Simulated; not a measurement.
# Ce2Ni4, r2SCAN: a self-consistent calculation at fixed positions

Program: an electronic-structure code (development build), plane waves with its own PAW datasets. The cell matches entry 1540987 of the Crystallography Open Database, at 1.039 times its volume per atom.

## Input

Lengths are in Å, energies in eV and positions fractional. Keys for the starting density, mixing and convergence are left out.

```yaml
crystal:
  lattice:
    - [0.0, 3.67098406, 3.67098406]
    - [3.67098406, 0.0, 3.67098406]
    - [3.67098406, 3.67098406, 0.0]
  atoms:
    - { symbol: Ce, position: [0.0, 0.0, 0.0] }
    - { symbol: Ce, position: [0.25, 0.25, 0.25] }
    - { symbol: Ni, position: [0.625, 0.625, 0.625] }
    - { symbol: Ni, position: [0.125, 0.625, 0.625] }
    - { symbol: Ni, position: [0.625, 0.625, 0.125] }
    - { symbol: Ni, position: [0.625, 0.125, 0.625] }
kpoints:
  mp_grid: { grid: [4, 4, 4], shift: [0.0, 0.0, 0.0] }
magnetization:
  spin_polarized: false
scf:
  occupations: { method: fermi_dirac, width: 0.125 }
  lower_state_search: standard
hamiltonian:
  pseudopotentials: { kind: paw }
  xc: r2scan
basis:
  ecutwfc: 500
```

## Result

- Free energy: -36562.4052 eV per cell, -6093.7342 eV per atom (its zero depends on the PAW datasets)
- Energy extrapolated to zero smearing: -36562.1179 eV per cell
- Valence electrons: 96
- k-points at the start of the run: 8
- Spin: not polarised

Electrons near each atom are the smooth valence density's integral over a sphere (radii in Å: Ce 1.40, Ni 1.38). The spheres may overlap, only waves up to 11 Å⁻¹ are summed, and the values aren't ionic charges.

| Atom | Electrons |
|---|---|
| Ce 1 | 9.50 |
| Ce 2 | 9.50 |
| Ni 3 | 17.67 |
| Ni 4 | 17.67 |
| Ni 5 | 17.67 |
| Ni 6 | 17.67 |

Long-wave Fourier components of the smooth valence density, as its integral over the cell times exp(-iG·r), in electrons:

| h k l | d, Å | Re | Im |
|---|---|---|---|
| 0 0 1 | 4.239 | -14.8 | 14.8 |
| 0 1 0 | 4.239 | -14.8 | 14.8 |
| 1 0 0 | 4.239 | -14.8 | 14.8 |
| 1 1 1 | 4.239 | -14.8 | -14.8 |
| 0 1 -1 | 2.596 | 6.71 | 0.00 |
| 1 0 -1 | 2.596 | 6.71 | 0.00 |
| 1 1 2 | 2.596 | 6.71 | 0.00 |
| 1 2 1 | 2.596 | 6.71 | 0.00 |
| 1 -1 0 | 2.596 | 6.71 | 0.00 |
| 2 1 1 | 2.596 | 6.71 | 0.00 |
| 0 1 2 | 2.214 | 18.2 | 18.2 |
| 0 2 1 | 2.214 | 18.2 | 18.2 |
| 1 0 2 | 2.214 | 18.2 | 18.2 |
| 1 1 -1 | 2.214 | 18.2 | -18.2 |

This state isn't known to be the ground state.
